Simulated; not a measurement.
# Ir3Nb, a composed functional: a self-consistent calculation at fixed positions

Program: an electronic-structure code (development build), plane waves with its own PAW datasets. The cell is a known structure type with other elements put in, at an estimated volume. It was generated, and needn't be a real material.

## Input

Lengths are in Å, energies in eV and positions fractional. Keys for the starting density, mixing and convergence are left out.

```yaml
crystal:
  lattice:
    - [0.0, 3.62173398, 0.0]
    - [3.62173398, 0.0, 0.0]
    - [1.81086699, 1.81086699, -4.17598394]
  atoms:
    - { symbol: Ir, position: [0.5, 0.5, 0.0], spin: 1.0 }
    - { symbol: Nb, position: [0.0, 0.0, 0.0], spin: 1.0 }
    - { symbol: Ir, position: [0.75, 0.25, 0.5], spin: 1.0 }
    - { symbol: Ir, position: [0.25, 0.75, 0.5], spin: 1.0 }
kpoints:
  mp_grid: { grid: [3, 3, 3], shift: [0, 0, 0] }
magnetization:
  spin_polarized: true
scf:
  occupations: { method: cold, width: 0.0126 }
hamiltonian:
  pseudopotentials: { kind: paw }
  xc:
    exchange: pbe
    correlation: pbe
    exx: { coeff: 0.148, omega: 0.21 }
basis:
  ecutwfc: 420
```

## Result

The hybrid ran on the mesh above. Its free energy and density were then corrected to a 5×5×4 mesh, by adding the change that a PBE run showed between the two meshes.

- Free energy: -40363.0930 eV per cell, -10090.7732 eV per atom (its zero depends on the PAW datasets)
- Valence electrons: 64
- k-points at the start of the run: 6
- Spin: collinear, with every site's spin moment under 0.01 μB

Electrons near each atom are the smooth valence density's integral over a sphere (radii in Å: Ir 1.40, Nb 1.40). The spheres may overlap, only waves up to 11 Å⁻¹ are summed, and the values aren't ionic charges.

| Atom | Electrons |
|---|---|
| Ir 1 | 16.48 |
| Nb 2 | 11.88 |
| Ir 3 | 16.51 |
| Ir 4 | 16.51 |

Long-wave Fourier components of the smooth valence density, as the integral over the cell of the density times exp(-iG·r), in electrons:

| h k l | d, Å | Re | Im |
|---|---|---|---|
| 0 0 1 | 4.176 | -3.73 | 0.00 |
| 0 1 0 | 3.323 | -3.36 | 0.00 |
| 0 1 1 | 3.323 | -3.36 | 0.00 |
| 1 0 0 | 3.323 | -3.36 | 0.00 |
| 1 0 1 | 3.323 | -3.36 | 0.00 |
| 1 1 1 | 2.561 | -2.78 | 0.00 |
| 1 -1 0 | 2.561 | -2.76 | 0.00 |
| 0 1 2 | 2.207 | -2.37 | 0.00 |
| 0 1 -1 | 2.207 | -2.37 | 0.00 |
| 1 0 2 | 2.207 | -2.37 | 0.00 |
| 1 0 -1 | 2.207 | -2.37 | 0.00 |
| 1 1 0 | 2.183 | 24.1 | 0.00 |
| 1 1 2 | 2.183 | 24.1 | 0.00 |
| 1 -1 1 | 2.183 | 24.1 | 0.00 |

This state isn't known to be the ground state.
